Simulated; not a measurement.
# Pt4In2Sr4, PBEsol: a self-consistent calculation at fixed positions

Program: an electronic-structure code (development build), plane waves with its own PAW datasets. The cell is strained, with displaced atoms. It was generated, and needn't be a real material.

## Input

Lengths are in Å, energies in eV and positions fractional. Keys for the starting density, mixing and convergence are left out.

```yaml
crystal:
  lattice:
    - [5.229013, 2.985949, 0.054046]
    - [5.298246, -3.104628, -0.001792]
    - [1.898383, -0.097229, -8.213843]
  atoms:
    - { symbol: Pt, position: [0.248897, 0.988927, 0.999192] }
    - { symbol: Pt, position: [0.025998, 0.734534, 0.487291] }
    - { symbol: Pt, position: [0.758079, 0.035844, 0.993923] }
    - { symbol: Pt, position: [0.026064, 0.219818, 0.568735] }
    - { symbol: In, position: [0.095775, 0.835854, 0.728575] }
    - { symbol: In, position: [0.794768, 0.155851, 0.280404] }
    - { symbol: Sr, position: [0.491788, 0.242625, 0.66499] }
    - { symbol: Sr, position: [0.748401, 0.539734, 0.831674] }
    - { symbol: Sr, position: [0.528238, 0.791086, 0.333323] }
    - { symbol: Sr, position: [0.239367, 0.430289, 0.127775] }
kpoints:
  mp_grid: { grid: [4, 4, 3], shift: [0.0, 0.0, 0.0] }
magnetization:
  spin_polarized: false
scf:
  occupations: { method: fermi_dirac }
  lower_state_search: "off"
hamiltonian:
  pseudopotentials: { kind: paw }
  xc: pbesol
basis:
  ecutwfc: 420
```

## Result

- Free energy: -74559.7378 eV per cell, -7455.9738 eV per atom (its zero depends on the PAW datasets)
- Energy extrapolated to zero smearing: -74559.6638 eV per cell
- Valence electrons: 138
- k-points at the start of the run: 26
- Spin: not polarised

Electrons near each atom are the smooth valence density's integral over a sphere (radii in Å: Pt 1.40, In 1.40, Sr 1.40). The spheres may overlap, only waves up to 11 Å⁻¹ are summed, and the values aren't ionic charges.

| Atom | Electrons |
|---|---|
| Pt 1 | 16.81 |
| Pt 2 | 17.01 |
| Pt 3 | 16.92 |
| Pt 4 | 17.02 |
| In 5 | 11.96 |
| In 6 | 11.53 |
| Sr 7 | 8.10 |
| Sr 8 | 8.08 |
| Sr 9 | 8.03 |
| Sr 10 | 8.06 |

Long-wave Fourier components of the smooth valence density, as its integral over the cell times exp(-iG·r), in electrons:

| h k l | d, Å | Re | Im |
|---|---|---|---|
| 0 0 1 | 8.222 | -0.72 | 7.84 |
| 0 1 0 | 5.279 | 31.3 | -3.48 |
| 1 0 0 | 5.196 | 28.3 | 0.11 |
| 1 1 0 | 5.134 | 17.2 | 7.03 |
| 1 1 1 | 4.862 | 3.92 | 0.33 |
| 0 1 1 | 4.728 | 15.9 | -5.41 |
| 1 0 1 | 4.595 | -15.1 | 11.5 |
| 1 0 -1 | 4.214 | -26.2 | -8.03 |
| 0 1 -1 | 4.202 | 18.2 | -3.05 |
| 0 0 2 | 4.111 | 22.2 | -7.02 |
| 1 1 -1 | 3.979 | -4.76 | -4.69 |
| 1 1 2 | 3.621 | -1.36 | 1.45 |
| 0 1 2 | 3.468 | -1.03 | 2.28 |
| 1 0 2 | 3.385 | -0.63 | -17.4 |

This state isn't known to be the ground state.
